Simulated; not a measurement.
# Pb2Tl4Sc2S8, r2SCAN: a self-consistent calculation at fixed positions

Program: an electronic-structure code (development build), plane waves with its own PAW datasets. The cell is a known structure type with other elements put in, then strained and with its atoms displaced. It was generated, and needn't be a real material.

## Input

Lengths are in Å, energies in eV and positions fractional. Keys for the starting density, mixing and convergence are left out.

```yaml
crystal:
  lattice:
    - [-0.024605, 8.082012, 0.040491]
    - [7.561833, -4.064154, -0.055697]
    - [2.186779, -0.038065, -6.331333]
  atoms:
    - { symbol: Pb, position: [0.645544, 0.014095, 0.723271] }
    - { symbol: Pb, position: [0.358261, 0.997134, 0.259003] }
    - { symbol: Tl, position: [0.630822, 0.520864, 0.75147] }
    - { symbol: Tl, position: [0.109406, 0.496959, 0.733418] }
    - { symbol: Tl, position: [0.369544, 0.498637, 0.223819] }
    - { symbol: Tl, position: [0.864095, 0.496892, 0.290581] }
    - { symbol: Sc, position: [0.138918, 0.00312, 0.738388] }
    - { symbol: Sc, position: [0.881181, 0.004482, 0.252395] }
    - { symbol: S, position: [0.19117, 0.203395, 0.993177] }
    - { symbol: S, position: [0.000382, 0.787257, 0.517675] }
    - { symbol: S, position: [0.786864, 0.819889, 0.015299] }
    - { symbol: S, position: [0.997817, 0.203317, 0.48427] }
    - { symbol: S, position: [0.434804, 0.198612, 0.524026] }
    - { symbol: S, position: [0.243217, 0.804785, 0.942347] }
    - { symbol: S, position: [0.556264, 0.796241, 0.475146] }
    - { symbol: S, position: [0.76907, 0.21047, 0.044936] }
kpoints:
  mp_grid: { grid: [3, 3, 3], shift: [0.5, 0.0, 0.5] }
magnetization:
  spin_polarized: false
scf:
  occupations: { method: fermi_dirac, width: 0.0146 }
  lower_state_search: "off"
hamiltonian:
  pseudopotentials: { kind: paw }
  xc: r2scan
basis:
  ecutwfc: 500
```

## Result

- Free energy: -81218.3279 eV per cell, -5076.1455 eV per atom (its zero depends on the PAW datasets)
- Energy extrapolated to zero smearing: -81218.3238 eV per cell
- Valence electrons: 150
- k-points at the start of the run: 14
- Spin: not polarised

Electrons near each atom are the smooth valence density's integral over a sphere (radii in Å: Pb 1.40, Tl 1.40, Sc 1.40, S 1.32). The spheres may overlap, only waves up to 11 Å⁻¹ are summed, and the values aren't ionic charges.

| Atom | Electrons |
|---|---|
| Pb 1 | 11.91 |
| Pb 2 | 11.89 |
| Tl 3 | 11.19 |
| Tl 4 | 11.19 |
| Tl 5 | 11.17 |
| Tl 6 | 11.17 |
| Sc 7 | 9.74 |
| Sc 8 | 9.74 |
| S 9 | 5.32 |
| S 10 | 5.37 |
| S 11 | 5.34 |
| S 12 | 5.37 |
| S 13 | 5.40 |
| S 14 | 5.35 |
| S 15 | 5.33 |
| S 16 | 5.29 |

Long-wave Fourier components of the smooth valence density, as its integral over the cell times exp(-iG·r), in electrons:

| h k l | d, Å | Re | Im |
|---|---|---|---|
| 0 1 0 | 7.124 | 11.1 | -0.67 |
| 1 -1 0 | 7.037 | 1.48 | 0.41 |
| 1 0 0 | 7.022 | 3.66 | 0.67 |
| 0 0 1 | 6.321 | -5.72 | 0.43 |
| 0 1 1 | 5.770 | -2.88 | -0.83 |
| 1 -1 -1 | 5.165 | 2.91 | 4.71 |
| 1 0 1 | 5.106 | -1.17 | -1.77 |
| 1 0 -1 | 4.374 | 0.97 | -2.92 |
| 1 -1 1 | 4.345 | 2.55 | 1.49 |
| 0 1 -1 | 4.102 | 1.25 | 0.08 |
| 1 -2 0 | 4.099 | -4.61 | -1.28 |
| 1 1 0 | 4.090 | -3.23 | -3.21 |
| 2 -1 0 | 4.041 | -8.00 | 0.31 |
| 1 -2 -1 | 4.013 | -1.69 | -0.09 |

This state isn't known to be the ground state.
